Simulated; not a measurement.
# PbGeS4Li2Se, B3LYP: a self-consistent calculation at fixed positions

Program: an electronic-structure code (development build), plane waves with its own PAW datasets. The cell is a crystal's, with a point defect. It was generated, and needn't be a real material.

## Input

Lengths are in Å, energies in eV and positions fractional. Keys for the starting density, mixing and convergence are left out.

```yaml
crystal:
  lattice:
    - [-3.450277, 3.469295, 4.313911]
    - [3.322776, -3.142239, 3.931864]
    - [3.465065, 3.157027, -4.039026]
  atoms:
    - { symbol: Pb, position: [0.999243, 0.004845, 0.00855] }
    - { symbol: Ge, position: [0.495398, 0.489976, 0.980112] }
    - { symbol: S, position: [0.4607, 0.466085, 0.599975] }
    - { symbol: S, position: [0.528547, 0.14207, 0.004192] }
    - { symbol: S, position: [0.846903, 0.83514, 0.378316] }
    - { symbol: S, position: [0.151173, 0.546989, 0.010377] }
    - { symbol: Li, position: [0.758106, 0.255382, 0.499969] }
    - { symbol: Li, position: [0.257712, 0.770158, 0.502054] }
    - { symbol: Se, position: [0.629232, 0.873634, 0.056104] }
kpoints:
  mp_grid: { grid: [2, 2, 3], shift: [0, 0, 0] }
magnetization:
  spin_polarized: false
scf:
  occupations: { method: fermi_dirac }
hamiltonian:
  pseudopotentials: { kind: paw }
  xc: b3lyp
basis:
  ecutwfc: 420
```

## Result

The hybrid ran on the mesh above. Its free energy and density were then corrected to a 4×4×4 mesh, by adding the change that a BLYP run showed between the two meshes.

- Free energy: -25739.3968 eV per cell, -2859.9330 eV per atom (its zero depends on the PAW datasets)
- Valence electrons: 74
- k-points at the start of the run: 8
- Spin: not polarised

Electrons near each atom are the smooth valence density's integral over a sphere (radii in Å: Pb 1.40, Ge 1.40, S 1.32, Li 1.40, Se 1.40). The spheres may overlap, only waves up to 11 Å⁻¹ are summed, and the values aren't ionic charges.

| Atom | Electrons |
|---|---|
| Pb 1 | 11.90 |
| Ge 2 | 13.73 |
| S 3 | 5.48 |
| S 4 | 6.01 |
| S 5 | 5.81 |
| S 6 | 5.32 |
| Li 7 | 2.73 |
| Li 8 | 2.71 |
| Se 9 | 16.50 |

Long-wave Fourier components of the smooth valence density, as its integral over the cell times exp(-iG·r), in electrons:

| h k l | d, Å | Re | Im |
|---|---|---|---|
| 1 0 0 | 5.369 | -14.4 | 9.35 |
| 1 0 -1 | 5.316 | -16.5 | 7.65 |
| 0 1 0 | 5.154 | 4.87 | 9.40 |
| 0 1 -1 | 4.959 | 1.45 | 13.2 |
| 0 0 1 | 4.750 | 32.2 | -4.53 |
| 1 -1 0 | 4.720 | 20.0 | 12.8 |
| 1 1 -1 | 4.111 | -2.23 | -3.90 |
| 1 -1 -1 | 3.393 | 8.91 | 10.3 |
| 1 -1 1 | 3.305 | 16.5 | 11.4 |
| 2 0 -1 | 3.230 | 24.7 | -20.8 |
| 1 1 0 | 3.166 | 9.36 | 9.72 |
| 1 1 -2 | 3.054 | 11.8 | 0.51 |
| 0 2 -1 | 2.984 | 16.5 | 0.56 |
| 2 -1 -1 | 2.888 | -6.00 | -1.90 |

This state isn't known to be the ground state.
